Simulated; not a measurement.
# Pb2I2F2, PBE: a self-consistent calculation at fixed positions

Program: an electronic-structure code (development build), plane waves with its own PAW datasets. The cell is strained, with displaced atoms. It was generated, and needn't be a real material.

## Input

Lengths are in Å, energies in eV and positions fractional. Keys for the starting density, mixing and convergence are left out.

```yaml
crystal:
  lattice:
    - [4.371539, -0.009935, 0.018197]
    - [-0.009935, 4.298119, -0.02876]
    - [0.03779, -0.059727, 8.944663]
  atoms:
    - { symbol: Pb, position: [0.221486, 0.243667, 0.151097] }
    - { symbol: Pb, position: [0.750407, 0.745498, 0.827552] }
    - { symbol: I, position: [0.267451, 0.215878, 0.664861] }
    - { symbol: I, position: [0.753365, 0.742127, 0.342385] }
    - { symbol: F, position: [0.765459, 0.261949, 0.000775] }
    - { symbol: F, position: [0.281356, 0.764587, 0.008264] }
kpoints:
  mp_grid: { grid: [4, 4, 2], shift: [0.5, 0.0, 0.0] }
magnetization:
  spin_polarized: false
scf:
  occupations: { method: gaussian, width: 0.1097 }
  lower_state_search: "off"
hamiltonian:
  pseudopotentials: { kind: paw }
  xc: pbe
basis:
  ecutwfc: 420
```

## Result

- Free energy: -40458.6795 eV per cell, -6743.1132 eV per atom (its zero depends on the PAW datasets)
- Energy extrapolated to zero smearing: -40458.6795 eV per cell
- Valence electrons: 76
- k-points at the start of the run: 16
- Spin: not polarised

Electrons near each atom are the smooth valence density's integral over a sphere (radii in Å: Pb 1.40, I 1.40, F 0.96). The spheres may overlap, only waves up to 11 Å⁻¹ are summed, and the values aren't ionic charges.

| Atom | Electrons |
|---|---|
| Pb 1 | 11.74 |
| Pb 2 | 11.71 |
| I 3 | 15.08 |
| I 4 | 15.08 |
| F 5 | 6.66 |
| F 6 | 6.66 |

Long-wave Fourier components of the smooth valence density, as its integral over the cell times exp(-iG·r), in electrons:

| h k l | d, Å | Re | Im |
|---|---|---|---|
| 0 0 1 | 8.944 | 10.2 | 0.83 |
| 0 0 2 | 4.472 | -7.90 | -1.34 |
| 1 0 0 | 4.371 | 0.01 | 0.34 |
| 0 1 0 | 4.298 | 2.32 | 0.29 |
| 1 0 1 | 3.940 | 5.89 | -4.04 |
| 1 0 -1 | 3.914 | -4.09 | 1.22 |
| 0 1 -1 | 3.894 | -6.05 | -3.91 |
| 0 1 1 | 3.854 | 4.41 | 0.52 |
| 1 0 2 | 3.139 | -33.5 | -0.87 |
| 0 1 -2 | 3.120 | 30.9 | 1.82 |
| 1 0 -2 | 3.113 | 32.2 | -1.00 |
| 0 1 2 | 3.078 | -32.0 | -4.01 |
| 1 -1 0 | 3.072 | 24.0 | -2.50 |
| 1 1 0 | 3.058 | -24.6 | -5.71 |

This state isn't known to be the ground state.
